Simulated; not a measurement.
# In2La2Cs2Se6, r2SCAN: a self-consistent calculation at fixed positions

Program: an electronic-structure code (development build), plane waves with its own PAW datasets. The cell is a known structure type with other elements put in, at an estimated volume. It was generated, and needn't be a real material.

## Input

Lengths are in Å, energies in eV and positions fractional. Keys for the starting density, mixing and convergence are left out.

```yaml
crystal:
  lattice:
    - [4.365906, 0.0, 0.0]
    - [2.182953, -7.80266, 0.0]
    - [0.0, 0.0, -11.31631]
  atoms:
    - { symbol: In, position: [0.45581, 0.08838, 0.75] }
    - { symbol: In, position: [0.54419, 0.91162, 0.25] }
    - { symbol: La, position: [0.0, 0.0, 0.0] }
    - { symbol: La, position: [0.0, 0.0, 0.5] }
    - { symbol: Cs, position: [0.74254, 0.51492, 0.75] }
    - { symbol: Cs, position: [0.25746, 0.48508, 0.25] }
    - { symbol: Se, position: [0.37349, 0.25302, 0.9474] }
    - { symbol: Se, position: [0.62651, 0.74698, 0.4474] }
    - { symbol: Se, position: [0.62651, 0.74698, 0.0526] }
    - { symbol: Se, position: [0.37349, 0.25302, 0.5526] }
    - { symbol: Se, position: [0.06187, 0.87626, 0.75] }
    - { symbol: Se, position: [0.93813, 0.12374, 0.25] }
kpoints:
  mp_grid: { grid: [4, 3, 2], shift: [0.5, 0.0, 0.0] }
magnetization:
  spin_polarized: false
scf:
  occupations: { method: fermi_dirac, width: 0.0184 }
  lower_state_search: "off"
hamiltonian:
  pseudopotentials: { kind: paw }
  xc: r2scan
basis:
  ecutwfc: 500
```

## Result

- Free energy: -68010.3889 eV per cell, -5667.5324 eV per atom (its zero depends on the PAW datasets)
- Energy extrapolated to zero smearing: -68010.3842 eV per cell
- Valence electrons: 162
- k-points at the start of the run: 12
- Spin: not polarised

Electrons near each atom are the smooth valence density's integral over a sphere (radii in Å: In 1.40, La 1.40, Cs 1.40, Se 1.40). The spheres may overlap, only waves up to 11 Å⁻¹ are summed, and the values aren't ionic charges.

| Atom | Electrons |
|---|---|
| In 1 | 11.59 |
| In 2 | 11.59 |
| La 3 | 8.17 |
| La 4 | 8.17 |
| Cs 5 | 6.71 |
| Cs 6 | 6.71 |
| Se 7 | 15.12 |
| Se 8 | 15.12 |
| Se 9 | 15.12 |
| Se 10 | 15.12 |
| Se 11 | 15.15 |
| Se 12 | 15.15 |

Long-wave Fourier components of the smooth valence density, as its integral over the cell times exp(-iG·r), in electrons:

| h k l | d, Å | Re | Im |
|---|---|---|---|
| 0 1 0 | 7.803 | 43.8 | 0.00 |
| 0 1 1 | 6.424 | 9.01 | 0.00 |
| 0 1 -1 | 6.424 | -9.01 | 0.00 |
| 0 0 2 | 5.658 | -1.88 | 0.00 |
| 0 1 2 | 4.581 | -12.9 | 0.00 |
| 0 1 -2 | 4.581 | -12.9 | 0.00 |
| 1 0 0 | 4.205 | -19.0 | 0.00 |
| 1 1 0 | 4.205 | -19.0 | 0.00 |
| 1 0 1 | 3.941 | 17.3 | 0.00 |
| 1 0 -1 | 3.941 | -17.3 | 0.00 |
| 1 1 1 | 3.941 | -17.3 | 0.00 |
| 1 1 -1 | 3.941 | 17.3 | 0.00 |
| 0 2 0 | 3.901 | -21.5 | 0.00 |
| 0 2 1 | 3.688 | -8.02 | 0.00 |

This state isn't known to be the ground state.
